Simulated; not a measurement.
# O2Bi2F2Ca2, a composed functional: a self-consistent calculation at fixed positions

Program: an electronic-structure code (development build), plane waves with its own PAW datasets. The cell is strained, with displaced atoms. It was generated, and needn't be a real material.

## Input

Lengths are in Å, energies in eV and positions fractional. Keys for the starting density, mixing and convergence are left out.

```yaml
crystal:
  lattice:
    - [2.637927, 2.724318, 0.020203]
    - [2.667952, -2.754344, -0.055208]
    - [0.088752, -0.1912, -13.691996]
  atoms:
    - { symbol: O, position: [0.237433, 0.227715, 0.997257] }
    - { symbol: O, position: [0.72765, 0.631454, 0.002561] }
    - { symbol: Bi, position: [0.222553, 0.738615, 0.901548] }
    - { symbol: Bi, position: [0.687889, 0.250822, 0.096535] }
    - { symbol: F, position: [0.311926, 0.267811, 0.506857] }
    - { symbol: F, position: [0.708162, 0.726382, 0.510776] }
    - { symbol: Ca, position: [0.250226, 0.774527, 0.617042] }
    - { symbol: Ca, position: [0.762378, 0.285217, 0.396004] }
kpoints:
  mp_grid: { grid: [5, 5, 2], shift: [0.5, 0.0, 0.0] }
magnetization:
  spin_polarized: false
scf:
  occupations: { method: fermi_dirac }
  lower_state_search: "off"
hamiltonian:
  pseudopotentials: { kind: paw }
  xc: { exchange: { slater: 0.32, rpw86: 0.68 }, correlation: vwn5 }
basis:
  ecutwfc: 420
```

## Result

- Free energy: -31283.5937 eV per cell, -3910.4492 eV per atom (its zero depends on the PAW datasets)
- Energy extrapolated to zero smearing: -31283.5571 eV per cell
- Valence electrons: 76
- k-points at the start of the run: 26
- Spin: not polarised

Electrons near each atom are the smooth valence density's integral over a sphere (radii in Å: O 0.95, Bi 1.40, F 0.96, Ca 1.40). The spheres may overlap, only waves up to 11 Å⁻¹ are summed, and the values aren't ionic charges.

| Atom | Electrons |
|---|---|
| O 1 | 5.68 |
| O 2 | 5.77 |
| Bi 3 | 12.66 |
| Bi 4 | 12.97 |
| F 5 | 6.72 |
| F 6 | 6.72 |
| Ca 7 | 8.36 |
| Ca 8 | 8.35 |

Long-wave Fourier components of the smooth valence density, as its integral over the cell times exp(-iG·r), in electrons:

| h k l | d, Å | Re | Im |
|---|---|---|---|
| 0 0 1 | 13.687 | 6.92 | 1.52 |
| 0 0 2 | 6.844 | 36.4 | -1.61 |
| 0 0 3 | 4.562 | -0.73 | 1.14 |
| 0 1 0 | 3.832 | -5.49 | -1.26 |
| 1 0 0 | 3.790 | -5.74 | -0.36 |
| 0 1 1 | 3.717 | -20.3 | 0.07 |
| 0 1 -1 | 3.663 | 17.5 | -2.16 |
| 1 0 -1 | 3.662 | -16.9 | -3.41 |
| 1 0 1 | 3.643 | 20.0 | 1.54 |
| 0 0 4 | 3.422 | -3.78 | -1.05 |
| 0 1 2 | 3.385 | -8.79 | -4.98 |
| 1 0 -2 | 3.330 | -8.94 | -4.20 |
| 0 1 -2 | 3.303 | -0.32 | 0.14 |
| 1 0 2 | 3.302 | -0.09 | 6.50 |

This state isn't known to be the ground state.
